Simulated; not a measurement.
# La2GeMgO6, LDA: a self-consistent calculation at fixed positions

Program: an electronic-structure code (development build), plane waves with its own PAW datasets. The cell is strained, with displaced atoms. It was generated, and needn't be a real material.

## Input

Lengths are in Å, energies in eV and positions fractional. Keys for the starting density, mixing and convergence are left out.

```yaml
crystal:
  lattice:
    - [2.835435, 1.609779, 4.494498]
    - [-2.587426, 1.601612, 4.343574]
    - [0.116932, -3.185852, 4.409889]
  atoms:
    - { symbol: La, position: [0.774823, 0.756697, 0.711827] }
    - { symbol: Ge, position: [0.469281, 0.522144, 0.480657] }
    - { symbol: Mg, position: [0.963722, 0.007899, 0.997992] }
    - { symbol: O, position: [0.7199, 0.233889, 0.793732] }
    - { symbol: O, position: [0.712222, 0.714445, 0.344114] }
    - { symbol: O, position: [0.30314, 0.775202, 0.638468] }
    - { symbol: O, position: [0.150698, 0.346731, 0.787772] }
    - { symbol: O, position: [0.780663, 0.164399, 0.318427] }
    - { symbol: O, position: [0.329822, 0.73474, 0.181008] }
    - { symbol: La, position: [0.253473, 0.251464, 0.221634] }
kpoints:
  mp_grid: { grid: [4, 4, 4], shift: [0.0, 0.5, 0.0] }
magnetization:
  spin_polarized: false
scf:
  occupations: { method: fermi_dirac, width: 0.0661 }
  lower_state_search: "off"
hamiltonian:
  pseudopotentials: { kind: paw }
  xc: lda
basis:
  ecutwfc: 420
```

## Result

- Free energy: -21611.1473 eV per cell, -2161.1147 eV per atom (its zero depends on the PAW datasets)
- Energy extrapolated to zero smearing: -21611.1473 eV per cell
- Valence electrons: 82
- k-points at the start of the run: 32
- Spin: not polarised

Electrons near each atom are the smooth valence density's integral over a sphere (radii in Å: La 1.40, Ge 1.40, Mg 1.40, O 0.95). The spheres may overlap, only waves up to 11 Å⁻¹ are summed, and the values aren't ionic charges.

| Atom | Electrons |
|---|---|
| La 1 | 8.48 |
| Ge 2 | 15.69 |
| Mg 3 | 10.41 |
| O 4 | 5.73 |
| O 5 | 5.82 |
| O 6 | 5.97 |
| O 7 | 5.75 |
| O 8 | 5.75 |
| O 9 | 5.75 |
| La 10 | 8.21 |

Long-wave Fourier components of the smooth valence density, as its integral over the cell times exp(-iG·r), in electrons:

| h k l | d, Å | Re | Im |
|---|---|---|---|
| 1 0 0 | 4.519 | -4.64 | 1.44 |
| 0 0 1 | 4.500 | -7.12 | -0.95 |
| 1 1 1 | 4.411 | -5.70 | -0.45 |
| 0 1 0 | 4.374 | -3.32 | 2.69 |
| 1 0 1 | 3.924 | 14.6 | 3.64 |
| 1 1 0 | 3.888 | 16.4 | -0.30 |
| 0 1 1 | 3.755 | 15.5 | -9.67 |
| 2 1 1 | 2.775 | 13.9 | 3.41 |
| 1 0 -1 | 2.755 | 16.7 | -5.10 |
| 0 1 -1 | 2.748 | 12.6 | -5.89 |
| 1 1 2 | 2.718 | 14.6 | -0.70 |
| 1 -1 0 | 2.708 | 12.3 | 14.0 |
| 1 2 1 | 2.650 | 15.4 | 3.33 |
| 2 1 0 | 2.370 | -10.7 | 2.87 |

This state isn't known to be the ground state.
